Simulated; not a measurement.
# Ni2As2Ba, PBE with spin-orbit coupling: a self-consistent calculation at fixed positions

Program: an electronic-structure code (development build), plane waves with its own PAW datasets. The cell is a known structure type with other elements put in, at an estimated volume. It was generated, and needn't be a real material.

## Input

Lengths are in Å, energies in eV and positions fractional. Keys for the starting density, mixing and convergence are left out.

```yaml
crystal:
  lattice:
    - [2.2518547, 3.90032553, 0.0]
    - [-2.2518547, 3.90032553, 0.0]
    - [0.0, 0.0, 7.64780695]
  atoms:
    - { symbol: Ni, position: [0.3333, 0.3334, 0.6247], spin: 2, spin_axis: [0.0, 0.0, 1.0] }
    - { symbol: Ni, position: [0.6667, 0.6666, 0.3753], spin: 2, spin_axis: [0.0, 0.0, 1.0] }
    - { symbol: As, position: [0.3333, 0.3334, 0.268] }
    - { symbol: As, position: [0.6667, 0.6666, 0.732] }
    - { symbol: Ba, position: [0.0, 0.0, 0.0] }
kpoints:
  mp_grid: { grid: [5, 5, 3], shift: [0.0, 0.0, 0.0] }
magnetization:
  noncollinear: true
  spin_orbit: true
scf:
  occupations: { method: fermi_dirac }
hamiltonian:
  pseudopotentials: { kind: paw_fr }
  xc: pbe
basis:
  ecutwfc: 420
```

## Result

- Free energy: -27347.5004 eV per cell, -5469.5001 eV per atom (its zero depends on the PAW datasets)
- Energy extrapolated to zero smearing: -27347.4092 eV per cell
- Valence electrons: 76
- k-points at the start of the run: 24
- Spin: spinor wavefunctions, with every site's spin moment under 0.01 μB

Electrons near each atom are the smooth valence density's integral over a sphere (radii in Å: Ni 1.38, As 1.40, Ba 1.40). The spheres may overlap, only waves up to 11 Å⁻¹ are summed, and the values aren't ionic charges.

| Atom | Electrons |
|---|---|
| Ni 1 | 17.10 |
| Ni 2 | 17.10 |
| As 3 | 13.88 |
| As 4 | 13.88 |
| Ba 5 | 7.38 |

Long-wave Fourier components of the smooth valence density, as the integral over the cell of the density times exp(-iG·r), in electrons:

| h k l | d, Å | Re | Im |
|---|---|---|---|
| 0 0 1 | 7.648 | -19.3 | 0.00 |
| 0 1 0 | 3.900 | -21.6 | 0.00 |
| 1 0 0 | 3.900 | -21.6 | 0.00 |
| 1 1 0 | 3.900 | -21.6 | 0.00 |
| 0 0 2 | 3.824 | -17.5 | 0.00 |
| 0 1 1 | 3.475 | 14.6 | 0.00 |
| 0 1 -1 | 3.475 | 16.9 | 0.00 |
| 1 0 1 | 3.475 | 14.5 | 0.00 |
| 1 0 -1 | 3.475 | 16.9 | 0.00 |
| 1 1 1 | 3.475 | 16.9 | 0.00 |
| 1 1 -1 | 3.475 | 14.5 | 0.00 |
| 0 1 2 | 2.731 | -6.79 | 0.00 |
| 0 1 -2 | 2.731 | 30.8 | 0.00 |
| 1 0 2 | 2.731 | -6.81 | 0.00 |

This state isn't known to be the ground state.
